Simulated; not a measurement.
# Hg3Sn2S8Al2, r2SCAN: a self-consistent calculation at fixed positions

Program: an electronic-structure code (development build), plane waves with its own PAW datasets. The cell is a known structure type with other elements put in, then strained and with its atoms displaced. It was generated, and needn't be a real material.

## Input

Lengths are in Å, energies in eV and positions fractional. Keys for the starting density, mixing and convergence are left out.

```yaml
crystal:
  lattice:
    - [4.748223, 4.107822, -0.072529]
    - [4.74854, -4.108186, 0.009336]
    - [0.836706, 0.094283, -9.622914]
  atoms:
    - { symbol: Hg, position: [0.640813, 0.367313, 0.495526] }
    - { symbol: Hg, position: [0.153394, 0.847125, 0.498572] }
    - { symbol: Hg, position: [0.479652, 0.530921, 0.000523] }
    - { symbol: Sn, position: [0.103671, 0.425037, 0.262522] }
    - { symbol: Sn, position: [0.57513, 0.893562, 0.737123] }
    - { symbol: S, position: [0.225358, 0.263662, 0.455628] }
    - { symbol: S, position: [0.724584, 0.76624, 0.535319] }
    - { symbol: S, position: [0.255358, 0.277118, 0.076747] }
    - { symbol: S, position: [0.712012, 0.747177, 0.923291] }
    - { symbol: S, position: [0.761151, 0.38506, 0.254227] }
    - { symbol: S, position: [0.587896, 0.24959, 0.746378] }
    - { symbol: S, position: [0.16973, 0.768601, 0.25425] }
    - { symbol: S, position: [0.239559, 0.837724, 0.744524] }
    - { symbol: Al, position: [0.632145, 0.940415, 0.231115] }
    - { symbol: Al, position: [0.073299, 0.372062, 0.765475] }
kpoints:
  mp_grid: { grid: [3, 3, 2], shift: [0.5, 0.5, 0.5] }
magnetization:
  spin_polarized: false
scf:
  occupations: { method: methfessel_paxton, width: 0.097 }
  lower_state_search: "off"
hamiltonian:
  pseudopotentials: { kind: paw }
  xc: r2scan
basis:
  ecutwfc: 500
```

## Result

- Free energy: -61887.0951 eV per cell, -4125.8063 eV per atom (its zero depends on the PAW datasets)
- Energy extrapolated to zero smearing: -61887.0951 eV per cell
- Valence electrons: 142
- k-points at the start of the run: 9
- Spin: not polarised

Electrons near each atom are the smooth valence density's integral over a sphere (radii in Å: Hg 1.40, Sn 1.40, S 1.32, Al 1.40). The spheres may overlap, only waves up to 11 Å⁻¹ are summed, and the values aren't ionic charges.

| Atom | Electrons |
|---|---|
| Hg 1 | 18.59 |
| Hg 2 | 18.58 |
| Hg 3 | 18.81 |
| Sn 4 | 13.02 |
| Sn 5 | 13.02 |
| S 6 | 5.47 |
| S 7 | 5.46 |
| S 8 | 5.60 |
| S 9 | 5.71 |
| S 10 | 5.53 |
| S 11 | 5.44 |
| S 12 | 5.46 |
| S 13 | 5.51 |
| Al 14 | 1.51 |
| Al 15 | 1.51 |

Long-wave Fourier components of the smooth valence density, as its integral over the cell times exp(-iG·r), in electrons:

| h k l | d, Å | Re | Im |
|---|---|---|---|
| 0 0 1 | 9.616 | -22.1 | -1.07 |
| 0 1 0 | 6.207 | -21.2 | 7.09 |
| 1 0 0 | 6.196 | -21.8 | -6.27 |
| 1 0 1 | 5.398 | -30.3 | -24.5 |
| 0 1 1 | 5.329 | -30.4 | 24.1 |
| 0 1 -1 | 5.108 | -0.69 | -20.5 |
| 1 0 -1 | 5.037 | -2.97 | 21.5 |
| 0 0 2 | 4.808 | 19.9 | 1.41 |
| 1 1 0 | 4.728 | 20.4 | -2.91 |
| 1 1 1 | 4.409 | -11.4 | -0.72 |
| 1 -1 0 | 4.107 | 1.67 | -11.5 |
| 1 1 -1 | 4.094 | -15.6 | 1.06 |
| 1 0 2 | 3.946 | -16.0 | 2.93 |
| 0 1 2 | 3.889 | -15.2 | -1.05 |

This state isn't known to be the ground state.
